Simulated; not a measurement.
# Au4Tb4Cu2As2Mg2, r2SCAN: a self-consistent calculation at fixed positions

Program: an electronic-structure code (development build), plane waves with its own PAW datasets. The cell is a stack of two films. It was generated, and needn't be a real material.

## Input

Lengths are in Å, energies in eV and positions fractional. Keys for the starting density, mixing and convergence are left out.

```yaml
crystal:
  lattice:
    - [3.789402, 0.025082, 0.004519]
    - [-0.025082, -3.797994, 0.010513]
    - [0.02396, -0.055743, 20.178998]
  atoms:
    - { symbol: Au, position: [0.000792, 0.039926, 0.127304] }
    - { symbol: Au, position: [0.929759, 0.030159, 0.278585] }
    - { symbol: Au, position: [0.951754, 0.023334, 0.44231] }
    - { symbol: Au, position: [0.933019, 0.068269, 0.601096] }
    - { symbol: Tb, position: [0.357885, 0.538172, 0.042045] }
    - { symbol: Tb, position: [0.45374, 0.516169, 0.201298] }
    - { symbol: Tb, position: [0.415094, 0.528907, 0.370231] }
    - { symbol: Tb, position: [0.429299, 0.538319, 0.525037] }
    - { symbol: Cu, position: [0.089659, 0.982029, 0.826589] }
    - { symbol: Cu, position: [0.552485, 0.489081, 0.820198] }
    - { symbol: As, position: [0.020296, 0.567139, 0.71734] }
    - { symbol: As, position: [0.532323, 0.994873, 0.953149] }
    - { symbol: Mg, position: [0.041525, 0.544687, 0.916559] }
    - { symbol: Mg, position: [0.549511, 0.939845, 0.736157] }
kpoints:
  mp_grid: { grid: [5, 5, 1], shift: [0.5, 0.0, 0.5] }
magnetization:
  spin_polarized: false
scf:
  occupations: { method: gaussian, width: 0.0161 }
  lower_state_search: standard
hamiltonian:
  pseudopotentials: { kind: paw }
  xc: r2scan
basis:
  ecutwfc: 500
```

## Result

- Free energy: -119308.7259 eV per cell, -8522.0519 eV per atom (its zero depends on the PAW datasets)
- Energy extrapolated to zero smearing: -119308.7245 eV per cell
- Valence electrons: 240
- k-points at the start of the run: 13
- Spin: not polarised

Electrons near each atom are the smooth valence density's integral over a sphere (radii in Å: Au 1.40, Tb 1.40, Cu 1.40, As 1.40, Mg 1.40). The spheres may overlap, only waves up to 11 Å⁻¹ are summed, and the values aren't ionic charges.

| Atom | Electrons |
|---|---|
| Au 1 | 17.96 |
| Au 2 | 17.89 |
| Au 3 | 17.95 |
| Au 4 | 17.83 |
| Tb 5 | 16.99 |
| Tb 6 | 16.83 |
| Tb 7 | 16.80 |
| Tb 8 | 16.78 |
| Cu 9 | 18.54 |
| Cu 10 | 18.54 |
| As 11 | 14.15 |
| As 12 | 14.28 |
| Mg 13 | 9.16 |
| Mg 14 | 9.35 |

Long-wave Fourier components of the smooth valence density, as its integral over the cell times exp(-iG·r), in electrons:

| h k l | d, Å | Re | Im |
|---|---|---|---|
| 0 0 1 | 20.179 | 5.11 | 6.52 |
| 0 0 2 | 10.089 | -9.96 | 14.3 |
| 0 0 3 | 6.726 | -26.0 | -7.74 |
| 0 0 4 | 5.045 | 3.13 | -13.9 |
| 0 0 5 | 4.036 | 17.7 | 1.91 |
| 0 1 0 | 3.798 | 1.54 | 7.23 |
| 1 0 0 | 3.789 | 6.00 | -13.5 |
| 0 1 1 | 3.736 | -12.4 | 4.16 |
| 0 1 -1 | 3.728 | 4.15 | 5.20 |
| 1 0 1 | 3.726 | -17.8 | -7.60 |
| 1 0 -1 | 3.722 | -9.15 | -15.6 |
| 0 1 2 | 3.561 | -7.49 | -5.06 |
| 1 0 2 | 3.550 | -11.2 | -22.0 |
| 0 1 -2 | 3.548 | 4.34 | 0.60 |

This state isn't known to be the ground state.
